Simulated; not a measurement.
# Na4Zr2S6, PBE: a self-consistent calculation at fixed positions

Program: an electronic-structure code (development build), plane waves with its own PAW datasets. The cell is a known structure type with other elements put in, then strained and with its atoms displaced. It was generated, and needn't be a real material.

## Input

Lengths are in Å, energies in eV and positions fractional. Keys for the starting density, mixing and convergence are left out.

```yaml
crystal:
  lattice:
    - [6.814419, -0.057512, 0.003948]
    - [3.457081, -6.059996, 0.057015]
    - [2.2986, 0.043532, -6.860082]
  atoms:
    - { symbol: Na, position: [0.987809, 0.015731, 0.99517] }
    - { symbol: Na, position: [0.190763, 0.676873, 0.514361] }
    - { symbol: Na, position: [0.875001, 0.312758, 0.482973] }
    - { symbol: Zr, position: [0.676492, 0.650416, 0.987641] }
    - { symbol: Zr, position: [0.346879, 0.340055, 0.007132] }
    - { symbol: Na, position: [0.509991, 0.966881, 0.500092] }
    - { symbol: S, position: [0.886351, 0.633792, 0.255063] }
    - { symbol: S, position: [0.408905, 0.615606, 0.803726] }
    - { symbol: S, position: [0.106235, 0.325354, 0.780552] }
    - { symbol: S, position: [0.595389, 0.35015, 0.22552] }
    - { symbol: S, position: [0.313014, 0.984876, 0.214784] }
    - { symbol: S, position: [0.735155, 0.011273, 0.771709] }
kpoints:
  mp_grid: { grid: [3, 3, 3], shift: [0.5, 0.0, 0.0] }
magnetization:
  spin_polarized: false
scf:
  occupations: { method: fermi_dirac }
  lower_state_search: "off"
hamiltonian:
  pseudopotentials: { kind: paw }
  xc: pbe
basis:
  ecutwfc: 420
```

## Result

- Free energy: -19741.9064 eV per cell, -1645.1589 eV per atom (its zero depends on the PAW datasets)
- Energy extrapolated to zero smearing: -19741.9062 eV per cell
- Valence electrons: 96
- k-points at the start of the run: 14
- Spin: not polarised

Electrons near each atom are the smooth valence density's integral over a sphere (radii in Å: Na 1.40, Zr 1.40, S 1.32). The spheres may overlap, only waves up to 11 Å⁻¹ are summed, and the values aren't ionic charges.

| Atom | Electrons |
|---|---|
| Na 1 | 8.32 |
| Na 2 | 8.21 |
| Na 3 | 8.27 |
| Zr 4 | 9.69 |
| Zr 5 | 9.81 |
| Na 6 | 8.25 |
| S 7 | 5.30 |
| S 8 | 5.43 |
| S 9 | 5.31 |
| S 10 | 5.32 |
| S 11 | 5.33 |
| S 12 | 5.28 |

Long-wave Fourier components of the smooth valence density, as its integral over the cell times exp(-iG·r), in electrons:

| h k l | d, Å | Re | Im |
|---|---|---|---|
| 0 0 1 | 6.861 | 8.95 | 0.12 |
| 0 1 0 | 6.030 | -3.79 | -1.07 |
| 1 1 0 | 5.747 | -0.92 | -2.74 |
| 1 0 0 | 5.645 | -3.82 | 0.71 |
| 1 1 1 | 5.154 | -3.58 | 3.95 |
| 1 0 1 | 5.139 | -1.13 | 2.46 |
| 0 1 -1 | 4.571 | -2.54 | -3.39 |
| 0 1 1 | 4.489 | -3.52 | -2.23 |
| 1 1 -1 | 3.910 | 5.60 | 0.28 |
| 1 0 -1 | 3.852 | -4.14 | 0.03 |
| 1 2 0 | 3.447 | -1.75 | -1.48 |
| 0 0 2 | 3.430 | 22.7 | 3.07 |
| 1 0 2 | 3.393 | -1.54 | 0.41 |
| 1 -1 0 | 3.381 | -0.71 | 5.17 |

This state isn't known to be the ground state.
